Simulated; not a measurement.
# Sb2Ni2Mn2BrH3Ba2, PBE: a self-consistent calculation at fixed positions

Program: an electronic-structure code (development build), plane waves with its own PAW datasets. The cell is a stack of two films. It was generated, and needn't be a real material.

## Input

Lengths are in Å, energies in eV and positions fractional. Keys for the starting density, mixing and convergence are left out.

```yaml
crystal:
  lattice:
    - [4.38743, 0.037835, -0.049457]
    - [2.160949, -3.710281, -0.012454]
    - [-0.17194, -0.049275, 14.595974]
  atoms:
    - { symbol: Sb, position: [0.566809, 0.320048, 0.068485] }
    - { symbol: Sb, position: [0.84943, 0.720675, 0.264903] }
    - { symbol: Ni, position: [0.202205, 0.036808, 0.155739] }
    - { symbol: Ni, position: [0.505338, 0.420321, 0.383614] }
    - { symbol: Mn, position: [0.849648, 0.714018, 0.101847] }
    - { symbol: Mn, position: [0.197434, 0.031506, 0.314967] }
    - { symbol: Br, position: [0.311614, 0.387705, 0.896946] }
    - { symbol: H, position: [0.592072, 0.743496, 0.720689] }
    - { symbol: H, position: [0.9311, 0.091746, 0.560854] }
    - { symbol: H, position: [0.264846, 0.368591, 0.64637] }
    - { symbol: Ba, position: [0.604597, 0.693728, 0.531258] }
    - { symbol: Ba, position: [0.989539, 0.006421, 0.737671] }
kpoints:
  mp_grid: { grid: [5, 5, 2], shift: [0.5, 0.0, 0.5] }
magnetization:
  spin_polarized: false
scf:
  occupations: { method: fermi_dirac }
  lower_state_search: "off"
hamiltonian:
  pseudopotentials: { kind: paw }
  xc: pbe
basis:
  ecutwfc: 420
```

## Result

- Free energy: -47175.4597 eV per cell, -3931.2883 eV per atom (its zero depends on the PAW datasets)
- Energy extrapolated to zero smearing: -47175.2460 eV per cell
- Valence electrons: 126
- k-points at the start of the run: 25
- Spin: not polarised

Electrons near each atom are the smooth valence density's integral over a sphere (radii in Å: Sb 1.40, Ni 1.38, Mn 1.40, Br 1.40, H 0.66, Ba 1.40). The spheres may overlap, only waves up to 11 Å⁻¹ are summed, and the values aren't ionic charges.

| Atom | Electrons |
|---|---|
| Sb 1 | 13.29 |
| Sb 2 | 13.30 |
| Ni 3 | 17.62 |
| Ni 4 | 17.41 |
| Mn 5 | 14.92 |
| Mn 6 | 14.56 |
| Br 7 | 6.10 |
| H 8 | 0.66 |
| H 9 | 0.66 |
| H 10 | 0.60 |
| Ba 11 | 7.46 |
| Ba 12 | 7.38 |

Long-wave Fourier components of the smooth valence density, as its integral over the cell times exp(-iG·r), in electrons:

| h k l | d, Å | Re | Im |
|---|---|---|---|
| 0 0 1 | 14.593 | 8.20 | -52.0 |
| 0 0 2 | 7.296 | -14.0 | -10.3 |
| 0 0 3 | 4.864 | 3.34 | -21.5 |
| 1 0 0 | 3.809 | -3.82 | -2.95 |
| 1 1 0 | 3.752 | 5.51 | -4.98 |
| 0 1 0 | 3.729 | 4.23 | 1.01 |
| 1 0 -1 | 3.707 | 14.3 | 1.84 |
| 1 0 1 | 3.665 | 5.48 | 0.26 |
| 1 1 -1 | 3.649 | -1.28 | 3.40 |
| 0 0 4 | 3.648 | -23.1 | -17.9 |
| 1 1 1 | 3.620 | -20.5 | 11.9 |
| 0 1 1 | 3.618 | 9.87 | -7.61 |
| 0 1 -1 | 3.607 | 2.03 | 4.67 |
| 1 0 -2 | 3.410 | -30.1 | 26.1 |

This state isn't known to be the ground state.
